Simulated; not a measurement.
# RuF6Ba, PBE: a self-consistent calculation at fixed positions

Program: an electronic-structure code (development build), plane waves with its own PAW datasets. The cell is a known structure type with other elements put in, then strained and with its atoms displaced. It was generated, and needn't be a real material.

## Input

Lengths are in Å, energies in eV and positions fractional. Keys for the starting density, mixing and convergence are left out.

```yaml
crystal:
  lattice:
    - [3.679945, 2.126111, 2.409172]
    - [-3.681072, 2.123712, 2.412999]
    - [-0.002641, -4.240461, 2.40286]
  atoms:
    - { symbol: Ru, position: [0.005171, 0.035371, 0.98853] }
    - { symbol: F, position: [0.243446, 0.290288, 0.931537] }
    - { symbol: F, position: [0.939021, 0.253135, 0.320394] }
    - { symbol: F, position: [0.325892, 0.951539, 0.247079] }
    - { symbol: F, position: [0.75649, 0.704555, 0.088444] }
    - { symbol: F, position: [0.062267, 0.77829, 0.673191] }
    - { symbol: F, position: [0.689004, 0.068798, 0.767531] }
    - { symbol: Ba, position: [0.488103, 0.466264, 0.51526] }
kpoints:
  mp_grid: { grid: [4, 4, 4], shift: [0.5, 0.5, 0.0] }
magnetization:
  spin_polarized: false
scf:
  occupations: { method: fermi_dirac }
  lower_state_search: "off"
hamiltonian:
  pseudopotentials: { kind: paw }
  xc: pbe
basis:
  ecutwfc: 420
```

## Result

- Free energy: -16680.6885 eV per cell, -2085.0861 eV per atom (its zero depends on the PAW datasets)
- Energy extrapolated to zero smearing: -16680.5134 eV per cell
- Valence electrons: 68
- k-points at the start of the run: 32
- Spin: not polarised

Electrons near each atom are the smooth valence density's integral over a sphere (radii in Å: Ru 1.40, F 0.96, Ba 1.40). The spheres may overlap, only waves up to 11 Å⁻¹ are summed, and the values aren't ionic charges.

| Atom | Electrons |
|---|---|
| Ru 1 | 16.66 |
| F 2 | 6.92 |
| F 3 | 6.74 |
| F 4 | 6.71 |
| F 5 | 6.68 |
| F 6 | 6.72 |
| F 7 | 6.79 |
| Ba 8 | 7.32 |

Long-wave Fourier components of the smooth valence density, as its integral over the cell times exp(-iG·r), in electrons:

| h k l | d, Å | Re | Im |
|---|---|---|---|
| 0 1 0 | 4.784 | 15.8 | -4.81 |
| 1 0 0 | 4.781 | 13.5 | -0.60 |
| 0 0 1 | 4.770 | 12.7 | 0.50 |
| 1 -1 0 | 3.680 | 14.5 | 0.66 |
| 1 0 -1 | 3.677 | 11.8 | -0.39 |
| 0 1 -1 | 3.675 | 13.3 | -3.43 |
| 1 1 0 | 3.145 | 6.50 | -2.08 |
| 0 1 1 | 3.142 | 10.1 | -0.81 |
| 1 0 1 | 3.139 | 7.92 | 0.97 |
| 1 -1 -1 | 2.916 | 15.6 | 1.56 |
| 1 1 -1 | 2.915 | 14.7 | -6.43 |
| 1 -1 1 | 2.912 | 15.6 | 3.98 |
| 1 1 1 | 2.408 | -22.6 | 0.92 |
| 0 2 0 | 2.392 | -1.70 | -1.76 |

This state isn't known to be the ground state.
